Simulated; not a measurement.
# C2Be6, PBE: a self-consistent calculation at fixed positions

Program: an electronic-structure code (development build), plane waves with its own PAW datasets. The cell is a known structure type with other elements put in, then strained and with its atoms displaced. It was generated, and needn't be a real material.

## Input

Lengths are in Å, energies in eV and positions fractional. Keys for the starting density, mixing and convergence are left out.

```yaml
crystal:
  lattice:
    - [3.878275, 0.044961, 0.06507]
    - [0.044961, 3.87729, 0.003177]
    - [0.06507, 0.003177, 3.837309]
  atoms:
    - { symbol: C, position: [0.961485, 0.996678, 0.015631] }
    - { symbol: C, position: [0.507813, 0.52807, 0.484714] }
    - { symbol: Be, position: [0.250547, 0.990796, 0.50465] }
    - { symbol: Be, position: [0.448588, 0.740413, 0.028822] }
    - { symbol: Be, position: [0.752758, 0.008096, 0.510016] }
    - { symbol: Be, position: [0.500613, 0.240713, 0.0187] }
    - { symbol: Be, position: [0.981022, 0.490993, 0.769098] }
    - { symbol: Be, position: [0.001536, 0.522647, 0.254594] }
kpoints:
  mp_grid: { grid: [5, 5, 5], shift: [0.0, 0.0, 0.0] }
magnetization:
  spin_polarized: false
scf:
  occupations: { method: tetrahedron }
  lower_state_search: "off"
hamiltonian:
  pseudopotentials: { kind: paw }
  xc: pbe
basis:
  ecutwfc: 420
```

## Result

- Free energy: -1051.9381 eV per cell, -131.4923 eV per atom (its zero depends on the PAW datasets)
- Valence electrons: 20
- k-points at the start of the run: 63
- Spin: not polarised

Electrons near each atom are the smooth valence density's integral over a sphere (radii in Å: C 1.06, Be 1.31). The spheres may overlap, only waves up to 11 Å⁻¹ are summed, and the values aren't ionic charges.

| Atom | Electrons |
|---|---|
| C 1 | 3.68 |
| C 2 | 3.67 |
| Be 3 | 2.56 |
| Be 4 | 2.70 |
| Be 5 | 2.62 |
| Be 6 | 2.57 |
| Be 7 | 2.51 |
| Be 8 | 2.68 |

Long-wave Fourier components of the smooth valence density, as its integral over the cell times exp(-iG·r), in electrons:

| h k l | d, Å | Re | Im |
|---|---|---|---|
| 0 1 0 | 3.877 | 0.04 | 0.68 |
| 1 0 0 | 3.876 | -0.03 | 0.61 |
| 0 0 1 | 3.836 | 0.08 | -0.80 |
| 1 0 1 | 2.773 | 3.17 | 0.39 |
| 1 1 0 | 2.773 | 3.31 | 0.13 |
| 0 1 1 | 2.728 | 3.23 | -0.30 |
| 0 1 -1 | 2.725 | 2.89 | -0.39 |
| 1 -1 0 | 2.710 | 2.88 | 0.65 |
| 1 0 -1 | 2.682 | 3.17 | 0.09 |
| 1 1 1 | 2.274 | 0.06 | 0.49 |
| 1 -1 1 | 2.237 | -0.07 | -0.09 |
| 1 1 -1 | 2.221 | -0.06 | 1.03 |
| 1 -1 -1 | 2.190 | -0.14 | 0.40 |
| 0 2 0 | 1.938 | 2.37 | -0.36 |

This state isn't known to be the ground state.
